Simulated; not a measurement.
# B2Ru2Er, PBE: a self-consistent calculation at fixed positions

Program: an electronic-structure code (development build), plane waves with its own PAW datasets. The cell is a crystal's, with a point defect. It was generated, and needn't be a real material.

## Input

Lengths are in Å, energies in eV and positions fractional. Keys for the starting density, mixing and convergence are left out.

```yaml
crystal:
  lattice:
    - [2.787175, 4.745596, -0.05463]
    - [-2.778295, 4.74047, -0.012281]
    - [-0.02337, -0.021319, 3.090591]
  atoms:
    - { symbol: B, position: [0.372945, 0.31528, 0.995168] }
    - { symbol: B, position: [0.674883, 0.685239, 0.026855] }
    - { symbol: Ru, position: [0.50081, 0.984436, 0.508196] }
    - { symbol: Ru, position: [0.994457, 0.497582, 0.512546] }
    - { symbol: Er, position: [0.0046, 0.013406, 0.989562] }
kpoints:
  mp_grid: { grid: [4, 4, 6], shift: [0.0, 0.5, 0.0] }
magnetization:
  spin_polarized: false
scf:
  occupations: { method: fermi_dirac }
  lower_state_search: "off"
hamiltonian:
  pseudopotentials: { kind: paw }
  xc: pbe
basis:
  ecutwfc: 420
```

## Result

- Free energy: -24154.8482 eV per cell, -4830.9696 eV per atom (its zero depends on the PAW datasets)
- Energy extrapolated to zero smearing: -24154.5390 eV per cell
- Valence electrons: 60
- k-points at the start of the run: 48
- Spin: not polarised

Electrons near each atom are the smooth valence density's integral over a sphere (radii in Å: B 1.15, Ru 1.40, Er 1.40). The spheres may overlap, only waves up to 11 Å⁻¹ are summed, and the values aren't ionic charges.

| Atom | Electrons |
|---|---|
| B 1 | 2.54 |
| B 2 | 2.91 |
| Ru 3 | 15.42 |
| Ru 4 | 15.24 |
| Er 5 | 20.01 |

Long-wave Fourier components of the smooth valence density, as the integral over the cell of the density times exp(-iG·r), in electrons:

| h k l | d, Å | Re | Im |
|---|---|---|---|
| 1 0 0 | 4.803 | 15.7 | 0.39 |
| 0 1 0 | 4.796 | 16.3 | -0.44 |
| 1 1 0 | 4.743 | -10.0 | -3.59 |
| 0 0 1 | 3.090 | -2.33 | 2.07 |
| 1 -1 0 | 2.783 | -1.81 | 1.19 |
| 2 1 0 | 2.751 | 15.6 | -2.64 |
| 1 2 0 | 2.747 | 15.6 | -4.13 |
| 1 0 -1 | 2.623 | 12.0 | -1.69 |
| 1 1 -1 | 2.606 | 28.5 | -0.03 |
| 0 1 1 | 2.605 | 12.7 | -1.08 |
| 0 1 -1 | 2.591 | 12.2 | -2.44 |
| 1 0 1 | 2.575 | 12.2 | 0.60 |
| 1 1 1 | 2.573 | 28.2 | -0.27 |
| 2 0 0 | 2.402 | 26.8 | -0.13 |

This state isn't known to be the ground state. Spin polarisation was switched off, and a magnetic state may lie much lower.
